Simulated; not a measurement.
# BeBi2Te4, PBE: a self-consistent calculation at fixed positions

Program: an electronic-structure code (development build), plane waves with its own PAW datasets. The cell is a known structure type with other elements put in, at an estimated volume. It was generated, and needn't be a real material.

## Input

Lengths are in Å, energies in eV and positions fractional. Keys for the starting density, mixing and convergence are left out.

```yaml
crystal:
  lattice:
    - [2.172479, 3.762839, 0.0]
    - [-2.172479, 3.762839, 0.0]
    - [0.0, -2.508559, 13.672193]
  atoms:
    - { symbol: Be, position: [0.0, 0.0, 0.0] }
    - { symbol: Bi, position: [0.4249, 0.4249, 0.2747] }
    - { symbol: Bi, position: [0.5751, 0.5751, 0.7253] }
    - { symbol: Te, position: [0.1333, 0.1333, 0.3999] }
    - { symbol: Te, position: [0.8667, 0.8667, 0.6001] }
    - { symbol: Te, position: [0.2944, 0.2944, 0.8832] }
    - { symbol: Te, position: [0.7056, 0.7056, 0.1168] }
kpoints:
  mp_grid: { grid: [5, 5, 2], shift: [0.5, 0.5, 0.0] }
magnetization:
  spin_polarized: false
scf:
  occupations: { method: fermi_dirac, width: 0.1237 }
  lower_state_search: "off"
hamiltonian:
  pseudopotentials: { kind: paw }
  xc: pbe
basis:
  ecutwfc: 420
```

## Result

- Free energy: -52805.9971 eV per cell, -7543.7139 eV per atom (its zero depends on the PAW datasets)
- Energy extrapolated to zero smearing: -52805.9878 eV per cell
- Valence electrons: 96
- k-points at the start of the run: 18
- Spin: not polarised

Electrons near each atom are the smooth valence density's integral over a sphere (radii in Å: Be 1.31, Bi 1.40, Te 1.40). The spheres may overlap, only waves up to 11 Å⁻¹ are summed, and the values aren't ionic charges.

| Atom | Electrons |
|---|---|
| Be 1 | 1.12 |
| Bi 2 | 12.69 |
| Bi 3 | 12.69 |
| Te 4 | 14.05 |
| Te 5 | 14.05 |
| Te 6 | 14.03 |
| Te 7 | 14.03 |

Long-wave Fourier components of the smooth valence density, as its integral over the cell times exp(-iG·r), in electrons:

| h k l | d, Å | Re | Im |
|---|---|---|---|
| 0 0 1 | 13.672 | -4.62 | 0.00 |
| 0 0 2 | 6.836 | -11.4 | 0.00 |
| 0 0 3 | 4.557 | 3.86 | 0.00 |
| 0 1 0 | 3.747 | -7.61 | 0.00 |
| 1 0 0 | 3.747 | -7.61 | 0.00 |
| 1 1 -1 | 3.747 | -7.61 | 0.00 |
| 0 1 -1 | 3.701 | -9.12 | 0.00 |
| 1 0 -1 | 3.701 | -9.12 | 0.00 |
| 1 1 0 | 3.701 | -9.13 | 0.00 |
| 0 1 1 | 3.533 | -16.6 | 0.00 |
| 1 0 1 | 3.533 | -16.6 | 0.00 |
| 1 1 -2 | 3.533 | -16.6 | 0.00 |
| 0 1 -2 | 3.420 | -17.8 | 0.00 |
| 1 0 -2 | 3.420 | -17.8 | 0.00 |

This state isn't known to be the ground state.
